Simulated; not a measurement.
# Re2Ga2Si2, PBE +U with spin-orbit coupling: a self-consistent calculation at fixed positions

Program: an electronic-structure code (development build), plane waves with its own PAW datasets. The cell matches entry 4345680 of the Crystallography Open Database, at 0.995 times its volume per atom.

## Input

Lengths are in Å, energies in eV and positions fractional. Keys for the starting density, mixing and convergence are left out.

```yaml
crystal:
  lattice:
    - [3.18885, 0.0, 0.0]
    - [0.0, 3.18885, 0.0]
    - [0.0, 0.0, 8.04051]
  atoms:
    - { symbol: Re, position: [0.75, 0.75, 0.73063], spin: 2, spin_axis: [0.0, 0.0, 1.0] }
    - { symbol: Re, position: [0.25, 0.25, 0.26937], spin: 2, spin_axis: [0.0, 0.0, 1.0] }
    - { symbol: Ga, position: [0.25, 0.25, 0.9146] }
    - { symbol: Ga, position: [0.75, 0.75, 0.0854] }
    - { symbol: Si, position: [0.75, 0.75, 0.4152] }
    - { symbol: Si, position: [0.25, 0.25, 0.5848] }
kpoints:
  mp_grid: { grid: [6, 6, 3], shift: [0.5, 0.5, 0.0] }
magnetization:
  noncollinear: true
  spin_orbit: true
scf:
  occupations: { method: gaussian, width: 0.0316 }
hamiltonian:
  pseudopotentials: { kind: paw_fr }
  xc: pbe
  hubbard:
    projectors: all-electron-ortho-atomic
    sites: [{ species: Re, l: d, u_eff: 0.95 }]
basis:
  ecutwfc: 420
```

## Result

- Free energy: -30627.2255 eV per cell, -5104.5376 eV per atom (its zero depends on the PAW datasets)
- Energy extrapolated to zero smearing: -30627.2255 eV per cell
- Valence electrons: 64
- k-points at the start of the run: 12
- Spin: spinor wavefunctions, with every site's spin moment under 0.01 μB

Electrons near each atom are the smooth valence density's integral over a sphere (radii in Å: Re 1.40, Ga 1.40, Si 1.40). The spheres may overlap, only waves up to 11 Å⁻¹ are summed, and the values aren't ionic charges.

| Atom | Electrons |
|---|---|
| Re 1 | 13.94 |
| Re 2 | 13.94 |
| Ga 3 | 12.46 |
| Ga 4 | 12.46 |
| Si 5 | 3.98 |
| Si 6 | 3.98 |

Eigenvalues of the Hubbard occupation matrices (spin and orbital together):

- Re 1 5d: 0.50 0.50 0.56 0.56 0.68 0.68 0.72 0.72 0.72 0.72
- Re 2 5d: 0.50 0.50 0.56 0.56 0.68 0.68 0.72 0.72 0.72 0.72

Long-wave Fourier components of the smooth valence density, as its integral over the cell times exp(-iG·r), in electrons:

| h k l | d, Å | Re | Im |
|---|---|---|---|
| 0 0 1 | 8.040 | 11.9 | 0.00 |
| 0 0 2 | 4.020 | -8.70 | 0.00 |
| 0 1 1 | 2.964 | -5.94 | 0.00 |
| 0 1 -1 | 2.964 | 5.94 | 0.00 |
| 1 0 1 | 2.964 | -5.94 | 0.00 |
| 1 0 -1 | 2.964 | 5.94 | 0.00 |
| 0 0 3 | 2.680 | 4.64 | 0.00 |
| 0 1 2 | 2.498 | 16.6 | 0.00 |
| 0 1 -2 | 2.498 | -16.6 | 0.00 |
| 1 0 2 | 2.498 | 16.6 | 0.00 |
| 1 0 -2 | 2.498 | -16.6 | 0.00 |
| 1 1 0 | 2.255 | -27.0 | 0.00 |
| 1 -1 0 | 2.255 | 27.0 | 0.00 |
| 1 1 1 | 2.171 | -11.0 | 0.00 |

This state isn't known to be the ground state.
